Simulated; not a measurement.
# Hf2Te2Ge2, PBE: a self-consistent calculation at fixed positions

Program: an electronic-structure code (development build), plane waves with its own PAW datasets. The cell matches entry 1538440 of the Crystallography Open Database, at 0.994 times its volume per atom.

## Input

Lengths are in Å, energies in eV and positions fractional. Keys for the starting density, mixing and convergence are left out.

```yaml
crystal:
  lattice:
    - [3.862751, 0.0, 0.0]
    - [0.0, 3.862751, 0.0]
    - [0.0, 0.0, 8.484077]
  atoms:
    - { symbol: Hf, position: [0.0, 0.5, 0.241] }
    - { symbol: Hf, position: [0.5, 0.0, 0.759] }
    - { symbol: Te, position: [0.0, 0.5, 0.62] }
    - { symbol: Te, position: [0.5, 0.0, 0.38] }
    - { symbol: Ge, position: [0.0, 0.0, 0.0] }
    - { symbol: Ge, position: [0.5, 0.5, 0.0] }
kpoints:
  mp_grid: { grid: [5, 5, 2], shift: [0.5, 0.5, 0.5] }
magnetization:
  spin_polarized: false
scf:
  occupations: { method: cold, width: 0.0602 }
  lower_state_search: "off"
hamiltonian:
  pseudopotentials: { kind: paw }
  xc: pbe
basis:
  ecutwfc: 420
```

## Result

- Free energy: -53996.4389 eV per cell, -8999.4065 eV per atom (its zero depends on the PAW datasets)
- Energy extrapolated to zero smearing: -53996.4389 eV per cell
- Valence electrons: 112
- k-points at the start of the run: 6
- Spin: not polarised

Electrons near each atom are the smooth valence density's integral over a sphere (radii in Å: Hf 1.40, Te 1.40, Ge 1.40). The spheres may overlap, only waves up to 11 Å⁻¹ are summed, and the values aren't ionic charges.

| Atom | Electrons |
|---|---|
| Hf 1 | 23.96 |
| Hf 2 | 23.96 |
| Te 3 | 14.29 |
| Te 4 | 14.29 |
| Ge 5 | 13.14 |
| Ge 6 | 13.14 |

Long-wave Fourier components of the smooth valence density, as its integral over the cell times exp(-iG·r), in electrons:

| h k l | d, Å | Re | Im |
|---|---|---|---|
| 0 0 1 | 8.484 | 7.70 | 0.00 |
| 0 0 2 | 4.242 | -17.0 | 0.00 |
| 0 1 1 | 3.515 | 0.00 | 23.5 |
| 0 1 -1 | 3.515 | 0.00 | -23.5 |
| 1 0 1 | 3.515 | 0.00 | -23.5 |
| 1 0 -1 | 3.515 | 0.00 | 23.5 |
| 0 1 2 | 2.856 | 0.00 | 21.8 |
| 0 1 -2 | 2.856 | 0.00 | -21.8 |
| 1 0 2 | 2.856 | 0.00 | -21.8 |
| 1 0 -2 | 2.856 | 0.00 | 21.8 |
| 0 0 3 | 2.828 | 24.2 | 0.00 |
| 1 1 0 | 2.731 | -31.4 | 0.00 |
| 1 -1 0 | 2.731 | -31.4 | 0.00 |
| 1 1 1 | 2.600 | 27.9 | 0.00 |

This state isn't known to be the ground state.
